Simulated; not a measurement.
# Be4Ge2, PBE: a self-consistent calculation at fixed positions

Program: an electronic-structure code (development build), plane waves with its own PAW datasets. The cell is disordered. It was generated, and needn't be a real material.

## Input

Lengths are in Å, energies in eV and positions fractional. Keys for the starting density, mixing and convergence are left out.

```yaml
crystal:
  lattice:
    - [3.569865, -0.365794, -1.00375]
    - [-1.023034, 5.27921, 0.239568]
    - [0.02184, -0.828827, 4.90295]
  atoms:
    - { symbol: Be, position: [0.824205, 0.200952, 0.352408] }
    - { symbol: Be, position: [0.131897, 0.323575, 0.99924] }
    - { symbol: Be, position: [0.937196, 0.583266, 0.672602] }
    - { symbol: Be, position: [0.420373, 0.197716, 0.65597] }
    - { symbol: Ge, position: [0.319958, 0.760602, 0.340011] }
    - { symbol: Ge, position: [0.63811, 0.862123, 0.912735] }
kpoints:
  mp_grid: { grid: [5, 4, 4], shift: [0.0, 0.5, 0.5] }
magnetization:
  spin_polarized: false
scf:
  occupations: { method: fermi_dirac }
  lower_state_search: "off"
hamiltonian:
  pseudopotentials: { kind: paw }
  xc: pbe
basis:
  ecutwfc: 420
```

## Result

- Free energy: -8956.9316 eV per cell, -1492.8219 eV per atom (its zero depends on the PAW datasets)
- Energy extrapolated to zero smearing: -8956.8951 eV per cell
- Valence electrons: 36
- k-points at the start of the run: 40
- Spin: not polarised

Electrons near each atom are the smooth valence density's integral over a sphere (radii in Å: Be 1.31, Ge 1.40). The spheres may overlap, only waves up to 11 Å⁻¹ are summed, and the values aren't ionic charges.

| Atom | Electrons |
|---|---|
| Be 1 | 1.65 |
| Be 2 | 1.57 |
| Be 3 | 1.73 |
| Be 4 | 1.68 |
| Ge 5 | 12.82 |
| Ge 6 | 12.92 |

Long-wave Fourier components of the smooth valence density, as its integral over the cell times exp(-iG·r), in electrons:

| h k l | d, Å | Re | Im |
|---|---|---|---|
| 0 1 0 | 5.040 | 7.65 | 18.1 |
| 0 0 1 | 4.717 | 2.96 | -2.65 |
| 0 1 -1 | 3.865 | 0.80 | -1.08 |
| 1 0 0 | 3.407 | -10.2 | -1.36 |
| 1 -1 0 | 3.394 | -8.46 | 13.7 |
| 1 0 -1 | 3.255 | 8.27 | 10.7 |
| 0 1 1 | 3.136 | 9.10 | 3.51 |
| 1 -1 -1 | 2.982 | 7.56 | -1.51 |
| 1 -1 1 | 2.573 | 4.69 | 13.8 |
| 1 1 -1 | 2.539 | -7.89 | 13.6 |
| 0 2 0 | 2.520 | -10.3 | 9.36 |
| 1 1 0 | 2.468 | -1.44 | -4.08 |
| 1 -2 0 | 2.453 | 9.67 | 12.5 |
| 0 2 -1 | 2.442 | 6.66 | 0.48 |

This state isn't known to be the ground state.
